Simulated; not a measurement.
# AlLiGa, r2SCANh: a self-consistent calculation at fixed positions

Program: an electronic-structure code (development build), plane waves with its own PAW datasets. The cell is a known structure type with other elements put in, then strained and with its atoms displaced. It was generated, and needn't be a real material.

## Input

Lengths are in Å, energies in eV and positions fractional. Keys for the starting density, mixing and convergence are left out.

```yaml
crystal:
  lattice:
    - [-0.003492, 2.955943, 2.963336]
    - [2.952839, 0.00102, 2.958824]
    - [2.952921, 2.951513, 0.000938]
  atoms:
    - { symbol: Al, position: [0.98104, 0.932455, 0.014725] }
    - { symbol: Li, position: [0.47301, 0.539704, 0.495165] }
    - { symbol: Ga, position: [0.21421, 0.22438, 0.264946] }
kpoints:
  mp_grid: { grid: [3, 3, 3], shift: [0, 0, 0] }
magnetization:
  spin_polarized: false
scf:
  occupations: { method: fermi_dirac, width: 0.0121 }
hamiltonian:
  pseudopotentials: { kind: paw }
  xc: r2scanh
basis:
  ecutwfc: 500
```

## Result

The hybrid ran on the mesh above. Its free energy and density were then corrected to a 5×5×5 mesh, by adding the change that an r2SCAN run showed between the two meshes.

- Free energy: -4535.4523 eV per cell, -1511.8174 eV per atom (its zero depends on the PAW datasets)
- Valence electrons: 19
- k-points at the start of the run: 14
- Spin: not polarised

Electrons near each atom are the smooth valence density's integral over a sphere (radii in Å: Al 1.40, Li 1.40, Ga 1.40). The spheres may overlap, only waves up to 11 Å⁻¹ are summed, and the values aren't ionic charges.

| Atom | Electrons |
|---|---|
| Al 1 | 2.15 |
| Li 2 | 3.00 |
| Ga 3 | 12.33 |

Long-wave Fourier components of the smooth valence density, as its integral over the cell times exp(-iG·r), in electrons:

| h k l | d, Å | Re | Im |
|---|---|---|---|
| 1 0 0 | 3.418 | 0.99 | -9.75 |
| 1 1 1 | 3.413 | -4.11 | 9.81 |
| 0 0 1 | 3.411 | -2.14 | -9.83 |
| 0 1 0 | 3.411 | 0.34 | -8.75 |
| 1 1 0 | 2.961 | -6.18 | -3.33 |
| 0 1 1 | 2.955 | -6.82 | -0.85 |
| 1 0 1 | 2.953 | -6.73 | -0.80 |
| 2 1 1 | 2.093 | 7.68 | 3.69 |
| 1 0 -1 | 2.093 | 8.19 | 2.43 |
| 1 2 1 | 2.090 | 7.74 | 2.58 |
| 1 -1 0 | 2.090 | 8.34 | 1.09 |
| 0 1 -1 | 2.089 | 8.19 | 1.32 |
| 1 1 2 | 2.087 | 8.46 | 1.35 |
| 2 1 0 | 1.786 | -5.11 | 4.89 |

This state isn't known to be the ground state.
